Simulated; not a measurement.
# Ni4S8, a composed functional: a self-consistent calculation at fixed positions

Program: an electronic-structure code (development build), plane waves with its own PAW datasets. The cell is a slab in vacuum. It was generated, and needn't be a real material.

## Input

Lengths are in Å, energies in eV and positions fractional. Keys for the starting density, mixing and convergence are left out.

```yaml
crystal:
  lattice:
    - [5.669181, 0.0, 0.0]
    - [-0.023679, 5.664613, 0.0]
    - [0.0, 0.0, 19.369645]
  atoms:
    - { symbol: Ni, position: [0.97694, 0.023507, 0.220484] }
    - { symbol: Ni, position: [0.993486, 0.530807, 0.064425] }
    - { symbol: Ni, position: [0.479569, 0.050565, 0.076041] }
    - { symbol: Ni, position: [0.511943, 0.481213, 0.22851] }
    - { symbol: S, position: [0.364971, 0.406744, 0.041157] }
    - { symbol: S, position: [0.606669, 0.906475, 0.252622] }
    - { symbol: S, position: [0.126481, 0.60195, 0.185918] }
    - { symbol: S, position: [0.898796, 0.129009, 0.111889] }
    - { symbol: S, position: [0.62895, 0.600205, 0.105182] }
    - { symbol: S, position: [0.426458, 0.109097, 0.184884] }
    - { symbol: S, position: [0.843203, 0.395228, 0.254842] }
    - { symbol: S, position: [0.140294, 0.893223, 0.036807] }
kpoints:
  mp_grid: { grid: [3, 3, 1], shift: [0.5, 0.0, 0.0] }
magnetization:
  spin_polarized: false
scf:
  occupations: { method: fermi_dirac, width: 0.0145 }
  lower_state_search: "off"
hamiltonian:
  pseudopotentials: { kind: paw }
  xc: { exchange: pbe, correlation: lyp }
basis:
  ecutwfc: 420
```

## Result

- Free energy: -30585.3315 eV per cell, -2548.7776 eV per atom (its zero depends on the PAW datasets)
- Energy extrapolated to zero smearing: -30585.3296 eV per cell
- Valence electrons: 120
- k-points at the start of the run: 5
- Spin: not polarised

Electrons near each atom are the smooth valence density's integral over a sphere (radii in Å: Ni 1.38, S 1.32). The spheres may overlap, only waves up to 11 Å⁻¹ are summed, and the values aren't ionic charges.

| Atom | Electrons |
|---|---|
| Ni 1 | 17.57 |
| Ni 2 | 17.70 |
| Ni 3 | 17.78 |
| Ni 4 | 17.85 |
| S 5 | 5.34 |
| S 6 | 5.45 |
| S 7 | 5.19 |
| S 8 | 5.26 |
| S 9 | 5.29 |
| S 10 | 5.60 |
| S 11 | 5.42 |
| S 12 | 5.23 |

Long-wave Fourier components of the smooth valence density, as its integral over the cell times exp(-iG·r), in electrons:

| h k l | d, Å | Re | Im |
|---|---|---|---|
| 0 0 1 | 19.370 | 62.8 | -83.2 |
| 0 0 2 | 9.685 | -17.5 | -61.2 |
| 0 0 3 | 6.457 | -13.1 | -4.79 |
| 1 0 0 | 5.669 | -1.55 | 2.61 |
| 0 1 0 | 5.665 | -1.32 | -7.06 |
| 1 0 1 | 5.441 | 8.02 | -2.21 |
| 1 0 -1 | 5.441 | -5.50 | -7.79 |
| 0 1 1 | 5.437 | -7.10 | -2.72 |
| 0 1 -1 | 5.437 | 5.42 | -2.16 |
| 1 0 2 | 4.893 | 2.34 | -11.3 |
| 1 0 -2 | 4.893 | 5.36 | -11.7 |
| 0 1 2 | 4.890 | -5.83 | 2.16 |
| 0 1 -2 | 4.890 | 1.85 | 5.87 |
| 0 0 4 | 4.842 | 24.3 | -14.7 |

This state isn't known to be the ground state.
